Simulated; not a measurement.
# Pt2Si2Nb, PBE: a self-consistent calculation at fixed positions

Program: an electronic-structure code (development build), plane waves with its own PAW datasets. The cell is a known structure type with other elements put in, then strained and with its atoms displaced. It was generated, and needn't be a real material.

## Input

Lengths are in Å, energies in eV and positions fractional. Keys for the starting density, mixing and convergence are left out.

```yaml
crystal:
  lattice:
    - [0.084513, 3.963752, 0.035088]
    - [4.106578, 0.084513, 0.017158]
    - [2.075723, 1.983596, -4.538186]
  atoms:
    - { symbol: Pt, position: [0.729341, 0.23913, 0.539714] }
    - { symbol: Pt, position: [0.238635, 0.764812, 0.49332] }
    - { symbol: Si, position: [0.344399, 0.413916, 0.28162] }
    - { symbol: Si, position: [0.615743, 0.659479, 0.732799] }
    - { symbol: Nb, position: [0.015102, 0.992079, 0.004561] }
kpoints:
  mp_grid: { grid: [5, 5, 4], shift: [0.5, 0.0, 0.0] }
magnetization:
  spin_polarized: false
scf:
  occupations: { method: gaussian, width: 0.0105 }
  lower_state_search: "off"
hamiltonian:
  pseudopotentials: { kind: paw }
  xc: pbe
basis:
  ecutwfc: 420
```

## Result

- Free energy: -30870.0866 eV per cell, -6174.0173 eV per atom (its zero depends on the PAW datasets)
- Energy extrapolated to zero smearing: -30870.0864 eV per cell
- Valence electrons: 57
- k-points at the start of the run: 51
- Spin: not polarised

Electrons near each atom are the smooth valence density's integral over a sphere (radii in Å: Pt 1.40, Si 1.40, Nb 1.40). The spheres may overlap, only waves up to 11 Å⁻¹ are summed, and the values aren't ionic charges.

| Atom | Electrons |
|---|---|
| Pt 1 | 17.72 |
| Pt 2 | 17.76 |
| Si 3 | 4.56 |
| Si 4 | 4.64 |
| Nb 5 | 11.12 |

Long-wave Fourier components of the smooth valence density, as its integral over the cell times exp(-iG·r), in electrons:

| h k l | d, Å | Re | Im |
|---|---|---|---|
| 0 0 1 | 4.564 | -19.3 | 2.70 |
| 0 1 0 | 3.754 | 7.90 | 1.02 |
| 0 1 1 | 3.732 | 8.01 | 0.58 |
| 1 0 0 | 3.657 | 5.15 | -1.16 |
| 1 0 1 | 3.610 | 2.93 | -1.19 |
| 1 1 1 | 2.911 | -12.7 | -0.49 |
| 1 -1 0 | 2.792 | -12.5 | -2.54 |
| 1 1 0 | 2.475 | 22.7 | 1.35 |
| 0 1 -1 | 2.453 | 2.06 | -0.13 |
| 0 1 2 | 2.435 | 2.38 | 0.47 |
| 1 1 2 | 2.434 | 21.7 | -2.44 |
| 1 0 -1 | 2.433 | 8.89 | 0.41 |
| 1 0 2 | 2.393 | 10.0 | -1.19 |
| 1 -1 -1 | 2.389 | 21.1 | 2.85 |

This state isn't known to be the ground state.
